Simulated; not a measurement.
# PdI2Cs2Br4, r2SCAN: a self-consistent calculation at fixed positions

Program: an electronic-structure code (development build), plane waves with its own PAW datasets. The cell is strained, with displaced atoms. It was generated, and needn't be a real material.

## Input

Lengths are in Å, energies in eV and positions fractional. Keys for the starting density, mixing and convergence are left out.

```yaml
crystal:
  lattice:
    - [-4.319525, 4.340875, 4.452716]
    - [4.448688, -4.334112, 4.567091]
    - [4.193864, 4.208452, -4.446396]
  atoms:
    - { symbol: Pd, position: [0.005626, 0.986463, 0.99384] }
    - { symbol: I, position: [0.353348, 0.364896, 0.989201] }
    - { symbol: I, position: [0.624168, 0.655238, 0.050504] }
    - { symbol: Cs, position: [0.762986, 0.284292, 0.542812] }
    - { symbol: Cs, position: [0.285837, 0.767455, 0.516504] }
    - { symbol: Br, position: [0.214425, 0.206022, 0.444854] }
    - { symbol: Br, position: [0.256071, 0.813374, 0.033684] }
    - { symbol: Br, position: [0.778958, 0.798621, 0.595103] }
    - { symbol: Br, position: [0.747301, 0.193757, 0.971993] }
kpoints:
  mp_grid: { grid: [3, 3, 3], shift: [0.5, 0.5, 0.0] }
magnetization:
  spin_polarized: false
scf:
  occupations: { method: methfessel_paxton, width: 0.0293 }
  lower_state_search: "off"
hamiltonian:
  pseudopotentials: { kind: paw }
  xc: r2scan
basis:
  ecutwfc: 500
```

## Result

- Free energy: -44592.2320 eV per cell, -4954.6924 eV per atom (its zero depends on the PAW datasets)
- Energy extrapolated to zero smearing: -44592.2320 eV per cell
- Valence electrons: 98
- k-points at the start of the run: 14
- Spin: not polarised

Electrons near each atom are the smooth valence density's integral over a sphere (radii in Å: Pd 1.40, I 1.40, Cs 1.40, Br 1.40). The spheres may overlap, only waves up to 11 Å⁻¹ are summed, and the values aren't ionic charges.

| Atom | Electrons |
|---|---|
| Pd 1 | 17.05 |
| I 2 | 15.34 |
| I 3 | 15.33 |
| Cs 4 | 6.68 |
| Cs 5 | 6.68 |
| Br 6 | 6.05 |
| Br 7 | 6.05 |
| Br 8 | 6.15 |
| Br 9 | 6.04 |

Long-wave Fourier components of the smooth valence density, as the integral over the cell of the density times exp(-iG·r), in electrons:

| h k l | d, Å | Re | Im |
|---|---|---|---|
| 0 1 0 | 6.327 | 4.87 | 2.42 |
| 1 0 0 | 6.210 | -2.29 | -1.75 |
| 0 1 -1 | 6.197 | -2.32 | -0.42 |
| 1 -1 0 | 6.166 | 32.5 | 2.14 |
| 1 0 -1 | 6.151 | 0.15 | -5.10 |
| 0 0 1 | 5.988 | 32.6 | 0.53 |
| 1 1 -1 | 4.509 | 22.9 | 2.64 |
| 1 -1 -1 | 4.319 | 32.1 | 4.52 |
| 1 -1 1 | 4.273 | 31.6 | -1.88 |
| 0 2 -1 | 3.672 | 21.0 | 1.50 |
| 1 1 0 | 3.639 | 16.7 | -2.19 |
| 1 -2 0 | 3.613 | -0.88 | -5.06 |
| 2 0 -1 | 3.607 | 22.2 | -0.76 |
| 1 -2 1 | 3.575 | -7.34 | -3.49 |

This state isn't known to be the ground state.
